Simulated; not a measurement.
# Ni4O8H8, PBE +U: a self-consistent calculation at fixed positions

Program: an electronic-structure code (development build), plane waves with its own PAW datasets. The cell is a known structure type with other elements put in, at an estimated volume. It was generated, and needn't be a real material.

## Input

Lengths are in Å, energies in eV and positions fractional. Keys for the starting density, mixing and convergence are left out.

```yaml
crystal:
  lattice:
    - [3.02924335, 0.0, 0.0]
    - [1.51462167, -6.18182792, 0.0]
    - [0.0, 0.0, -7.64908653]
  atoms:
    - { symbol: Ni, position: [0.6863, 0.6274, 0.375], spin: 2.0 }
    - { symbol: Ni, position: [0.6863, 0.6274, 0.875], spin: -2.0 }
    - { symbol: Ni, position: [0.3137, 0.3726, 0.125], spin: 2.0 }
    - { symbol: Ni, position: [0.3137, 0.3726, 0.625], spin: -2.0 }
    - { symbol: O, position: [0.2842, 0.4316, 0.375], spin: 0.0 }
    - { symbol: O, position: [0.2842, 0.4316, 0.875], spin: 0.0 }
    - { symbol: O, position: [0.7158, 0.5684, 0.125], spin: 0.0 }
    - { symbol: O, position: [0.7158, 0.5684, 0.625], spin: 0.0 }
    - { symbol: O, position: [0.0724, 0.8552, 0.375], spin: 0.0 }
    - { symbol: O, position: [0.0724, 0.8552, 0.875], spin: 0.0 }
    - { symbol: O, position: [0.9276, 0.1448, 0.125], spin: 0.0 }
    - { symbol: O, position: [0.9276, 0.1448, 0.625], spin: 0.0 }
    - { symbol: H, position: [0.006582, 0.986836, 0.3091255], spin: 0.0 }
    - { symbol: H, position: [0.006582, 0.986836, 0.8091255], spin: 0.0 }
    - { symbol: H, position: [0.993418, 0.013164, 0.0591255], spin: 0.0 }
    - { symbol: H, position: [0.993418, 0.013164, 0.5591255], spin: 0.0 }
    - { symbol: H, position: [0.993418, 0.013164, 0.1908745], spin: 0.0 }
    - { symbol: H, position: [0.993418, 0.013164, 0.6908745], spin: 0.0 }
    - { symbol: H, position: [0.006582, 0.986836, 0.4408745], spin: 0.0 }
    - { symbol: H, position: [0.006582, 0.986836, 0.9408745], spin: 0.0 }
kpoints:
  mp_grid: { grid: [6, 3, 3], shift: [0.5, 0.0, 0.5] }
magnetization:
  spin_polarized: true
scf:
  occupations: { method: fermi_dirac, width: 0.0465 }
hamiltonian:
  pseudopotentials: { kind: paw }
  xc: pbe
  hubbard:
    projectors: all-electron-ortho-atomic
    sites: [{ species: Ni, l: d, u: 5.68, j: 0.55 }]
basis:
  ecutwfc: 420
```

## Result

- Free energy: -28000.6085 eV per cell, -1400.0304 eV per atom (its zero depends on the PAW datasets)
- Energy extrapolated to zero smearing: -28000.6068 eV per cell
- Valence electrons: 128
- k-points at the start of the run: 27
- Spin: collinear
- Total spin moment of the cell: about 0.0 μB

Electrons near each atom are the smooth valence density's integral over a sphere (radii in Å: Ni 1.38, O 0.95, H 0.66). The spheres may overlap, only waves up to 11 Å⁻¹ are summed, and the values aren't ionic charges. The spin moments are the program's own, from other spheres that don't overlap.

| Atom | Electrons | Spin moment, μB |
|---|---|---|
| Ni 1 | 18.22 | 1.56 |
| Ni 2 | 18.22 | -1.56 |
| Ni 3 | 18.22 | 1.56 |
| Ni 4 | 18.22 | -1.56 |
| O 5 | 5.77 | 0.13 |
| O 6 | 5.77 | -0.13 |
| O 7 | 5.77 | 0.13 |
| O 8 | 5.77 | -0.13 |
| O 9 | 6.07 | 0.02 |
| O 10 | 6.07 | -0.02 |
| O 11 | 6.07 | 0.02 |
| O 12 | 6.07 | -0.02 |
| H 13 | 1.24 | 0.00 |
| H 14 | 1.24 | 0.00 |
| H 15 | 1.24 | 0.00 |
| H 16 | 1.24 | 0.00 |
| H 17 | 1.24 | 0.00 |
| H 18 | 1.24 | 0.00 |
| H 19 | 1.24 | 0.00 |
| H 20 | 1.24 | 0.00 |

Long-wave Fourier components of the smooth valence density, as its integral over the cell times exp(-iG·r), in electrons:

| h k l | d, Å | Re | Im |
|---|---|---|---|
| 0 1 0 | 6.182 | -47.0 | 0.00 |
| 0 1 2 | 3.252 | -46.9 | 0.00 |
| 0 1 -2 | 3.252 | 46.9 | 0.00 |
| 0 2 0 | 3.091 | 10.1 | 0.00 |
| 1 0 0 | 2.942 | -4.98 | 0.00 |
| 1 1 0 | 2.942 | -4.98 | 0.00 |
| 1 -1 0 | 2.441 | 61.2 | 0.00 |
| 1 2 0 | 2.441 | 61.2 | 0.00 |
| 0 2 2 | 2.404 | 21.1 | 0.00 |
| 0 2 -2 | 2.404 | -21.1 | 0.00 |
| 1 0 2 | 2.332 | -22.6 | 0.00 |
| 1 0 -2 | 2.332 | 22.6 | 0.00 |
| 1 1 2 | 2.332 | 22.6 | 0.00 |
| 1 1 -2 | 2.332 | -22.6 | 0.00 |

This state isn't known to be the ground state.
